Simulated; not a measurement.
# Si2Mo2PrC, PBE: a self-consistent calculation at fixed positions

Program: an electronic-structure code (development build), plane waves with its own PAW datasets. The cell is strained, with displaced atoms. It was generated, and needn't be a real material.

## Input

Lengths are in Å, energies in eV and positions fractional. Keys for the starting density, mixing and convergence are left out.

```yaml
crystal:
  lattice:
    - [4.317425, -0.05611, 0.143598]
    - [-0.05611, 3.884023, 0.00117]
    - [0.184334, 0.001502, 5.489151]
  atoms:
    - { symbol: Si, position: [0.472772, 0.490787, 0.250312] }
    - { symbol: Si, position: [0.468719, 0.499289, 0.726835] }
    - { symbol: Mo, position: [0.997615, 0.522283, 0.992864] }
    - { symbol: Mo, position: [0.493476, 0.991195, 0.986497] }
    - { symbol: Pr, position: [0.998311, 0.964877, 0.502955] }
    - { symbol: C, position: [0.992512, 0.009294, 0.00654] }
kpoints:
  mp_grid: { grid: [4, 5, 4], shift: [0.5, 0.0, 0.0] }
magnetization:
  spin_polarized: false
scf:
  occupations: { method: fermi_dirac }
  lower_state_search: "off"
hamiltonian:
  pseudopotentials: { kind: paw }
  xc: pbe
basis:
  ecutwfc: 420
```

## Result

- Free energy: -18370.3292 eV per cell, -3061.7215 eV per atom (its zero depends on the PAW datasets)
- Energy extrapolated to zero smearing: -18370.1256 eV per cell
- Valence electrons: 53
- k-points at the start of the run: 40
- Spin: not polarised

Electrons near each atom are the smooth valence density's integral over a sphere (radii in Å: Si 1.40, Mo 1.40, Pr 1.40, C 1.06). The spheres may overlap, only waves up to 11 Å⁻¹ are summed, and the values aren't ionic charges.

| Atom | Electrons |
|---|---|
| Si 1 | 3.78 |
| Si 2 | 3.83 |
| Mo 3 | 13.42 |
| Mo 4 | 13.26 |
| Pr 5 | 10.48 |
| C 6 | 4.15 |

Long-wave Fourier components of the smooth valence density, as its integral over the cell times exp(-iG·r), in electrons:

| h k l | d, Å | Re | Im |
|---|---|---|---|
| 0 0 1 | 5.480 | 16.3 | 1.52 |
| 1 0 0 | 4.309 | 7.10 | -0.88 |
| 0 1 0 | 3.883 | 6.61 | 3.31 |
| 1 0 1 | 3.503 | -3.84 | -0.45 |
| 1 0 -1 | 3.282 | -3.61 | 0.18 |
| 0 1 1 | 3.171 | -3.39 | 0.49 |
| 0 1 -1 | 3.165 | -2.98 | -0.21 |
| 1 -1 0 | 2.925 | -5.48 | -1.60 |
| 1 1 0 | 2.846 | -5.52 | 1.80 |
| 0 0 2 | 2.740 | 19.1 | 1.21 |
| 1 -1 1 | 2.629 | -15.6 | -0.66 |
| 1 1 1 | 2.574 | -15.1 | -1.65 |
| 1 -1 -1 | 2.534 | -14.7 | 0.99 |
| 1 1 -1 | 2.480 | -14.2 | 0.03 |

This state isn't known to be the ground state.
